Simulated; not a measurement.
# Cu2Ga2S4, r2SCAN +U: a self-consistent calculation at fixed positions

Program: an electronic-structure code (development build), plane waves with its own PAW datasets. The cell matches entry 9009928 of the Crystallography Open Database, at 1.002 times its volume per atom.

## Input

Lengths are in Å, energies in eV and positions fractional. Keys for the starting density, mixing and convergence are left out.

```yaml
crystal:
  lattice:
    - [-2.67694052, 2.67694052, 5.24282127]
    - [2.67694052, -2.67694052, 5.24282127]
    - [2.67694052, 2.67694052, -5.24282127]
  atoms:
    - { symbol: Cu, position: [0.0, 0.0, 0.0] }
    - { symbol: Cu, position: [0.75, 0.25, 0.5] }
    - { symbol: Ga, position: [0.5, 0.5, 0.0] }
    - { symbol: Ga, position: [0.25, 0.75, 0.5] }
    - { symbol: S, position: [0.375, 0.397, 0.522] }
    - { symbol: S, position: [0.603, 0.125, 0.978] }
    - { symbol: S, position: [0.875, 0.853, 0.478] }
    - { symbol: S, position: [0.147, 0.625, 0.022] }
kpoints:
  mp_grid: { grid: [4, 4, 5], shift: [0.5, 0.5, 0.0] }
magnetization:
  spin_polarized: false
scf:
  occupations: { method: fermi_dirac }
hamiltonian:
  pseudopotentials: { kind: paw }
  xc: r2scan
  hubbard:
    projectors: all-electron-ortho-atomic
    sites: [{ species: Cu, l: d, u: 4.03, j: 0.43 }]
basis:
  ecutwfc: 500
```

## Result

- Free energy: -24471.2050 eV per cell, -3058.9006 eV per atom (its zero depends on the PAW datasets)
- Energy extrapolated to zero smearing: -24471.2050 eV per cell
- Valence electrons: 88
- k-points at the start of the run: 26
- Spin: not polarised

Electrons near each atom are the smooth valence density's integral over a sphere (radii in Å: Cu 1.40, Ga 1.40, S 1.32). The spheres may overlap, only waves up to 11 Å⁻¹ are summed, and the values aren't ionic charges.

| Atom | Electrons |
|---|---|
| Cu 1 | 18.65 |
| Cu 2 | 18.65 |
| Ga 3 | 12.55 |
| Ga 4 | 12.55 |
| S 5 | 5.52 |
| S 6 | 5.52 |
| S 7 | 5.52 |
| S 8 | 5.52 |

Eigenvalues of the Hubbard occupation matrices (for one spin):

- Cu 1 3d: 0.98 0.99 0.99 0.99 0.99
- Cu 2 3d: 0.98 0.99 0.99 0.99 0.99

Long-wave Fourier components of the smooth valence density, as its integral over the cell times exp(-iG·r), in electrons:

| h k l | d, Å | Re | Im |
|---|---|---|---|
| 0 1 0 | 4.768 | 5.21 | -5.21 |
| 0 1 -1 | 4.768 | 5.21 | 5.21 |
| 1 0 0 | 4.768 | 5.21 | 5.21 |
| 1 0 -1 | 4.768 | 5.21 | -5.21 |
| 0 2 -1 | 3.069 | 47.8 | -10.9 |
| 1 1 0 | 3.069 | 47.8 | 10.9 |
| 1 1 -2 | 3.069 | 47.8 | 10.9 |
| 2 0 -1 | 3.069 | 47.8 | -10.9 |
| 1 2 -2 | 2.927 | 6.12 | -6.12 |
| 1 2 -1 | 2.927 | 6.12 | 6.12 |
| 2 1 -2 | 2.927 | 6.12 | 6.12 |
| 2 1 -1 | 2.927 | 6.12 | -6.12 |
| 1 -1 -1 | 2.677 | 36.4 | 0.00 |
| 1 -1 1 | 2.677 | 36.4 | 0.00 |

This state isn't known to be the ground state.
